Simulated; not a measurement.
# F6CrHg, a composed functional: a self-consistent calculation at fixed positions

Program: an electronic-structure code (development build), plane waves with its own PAW datasets. The cell is strained, with displaced atoms. It was generated, and needn't be a real material.

## Input

Lengths are in Å, energies in eV and positions fractional. Keys for the starting density, mixing and convergence are left out.

```yaml
crystal:
  lattice:
    - [5.290705, -0.045831, 0.075197]
    - [-2.685043, 4.44379, -0.013287]
    - [0.096188, -2.921216, 4.762738]
  atoms:
    - { symbol: F, position: [0.261773, 0.818144, 0.749499] }
    - { symbol: F, position: [0.949228, 0.199717, 0.777128] }
    - { symbol: F, position: [0.609117, 0.531398, 0.807179] }
    - { symbol: F, position: [0.789769, 0.132283, 0.246852] }
    - { symbol: F, position: [0.137157, 0.858463, 0.18433] }
    - { symbol: F, position: [0.385066, 0.457726, 0.225108] }
    - { symbol: Cr, position: [0.041546, 0.008312, 0.989405] }
    - { symbol: Hg, position: [0.52101, 0.043789, 0.497258] }
kpoints:
  mp_grid: { grid: [4, 5, 4], shift: [0.5, 0.5, 0.5] }
magnetization:
  spin_polarized: false
scf:
  occupations: { method: fermi_dirac }
  lower_state_search: "off"
hamiltonian:
  pseudopotentials: { kind: paw }
  xc:
    exchange: { pbe: { weight: 1.0, kappa: 0.503, mu: 0.2019 } }
    correlation: pbesol
basis:
  ecutwfc: 420
```

## Result

- Free energy: -21994.3346 eV per cell, -2749.2918 eV per atom (its zero depends on the PAW datasets)
- Energy extrapolated to zero smearing: -21994.1547 eV per cell
- Valence electrons: 76
- k-points at the start of the run: 40
- Spin: not polarised

Electrons near each atom are the smooth valence density's integral over a sphere (radii in Å: F 0.96, Cr 1.40, Hg 1.40). The spheres may overlap, only waves up to 11 Å⁻¹ are summed, and the values aren't ionic charges.

| Atom | Electrons |
|---|---|
| F 1 | 6.62 |
| F 2 | 6.60 |
| F 3 | 6.65 |
| F 4 | 6.70 |
| F 5 | 6.69 |
| F 6 | 6.65 |
| Cr 7 | 13.87 |
| Hg 8 | 18.61 |

Long-wave Fourier components of the smooth valence density, as its integral over the cell times exp(-iG·r), in electrons:

| h k l | d, Å | Re | Im |
|---|---|---|---|
| 0 0 1 | 4.777 | 2.18 | 0.65 |
| 1 -1 0 | 4.334 | -3.97 | -1.42 |
| 1 0 0 | 4.334 | -3.25 | -3.88 |
| 0 1 -1 | 4.210 | -2.30 | 7.20 |
| 1 -1 1 | 3.890 | 28.0 | -2.71 |
| 0 1 0 | 3.781 | 24.7 | -4.94 |
| 1 0 -1 | 3.761 | 25.9 | -6.27 |
| 1 0 1 | 2.846 | 19.2 | -3.47 |
| 1 -1 -1 | 2.795 | 21.1 | -0.98 |
| 0 1 -2 | 2.768 | 15.4 | 0.28 |
| 2 -1 0 | 2.644 | 2.66 | 1.76 |
| 1 -2 1 | 2.594 | 4.38 | 4.57 |
| 1 1 -1 | 2.555 | 5.17 | -7.37 |
| 1 -1 2 | 2.450 | -4.64 | -4.21 |

This state isn't known to be the ground state.
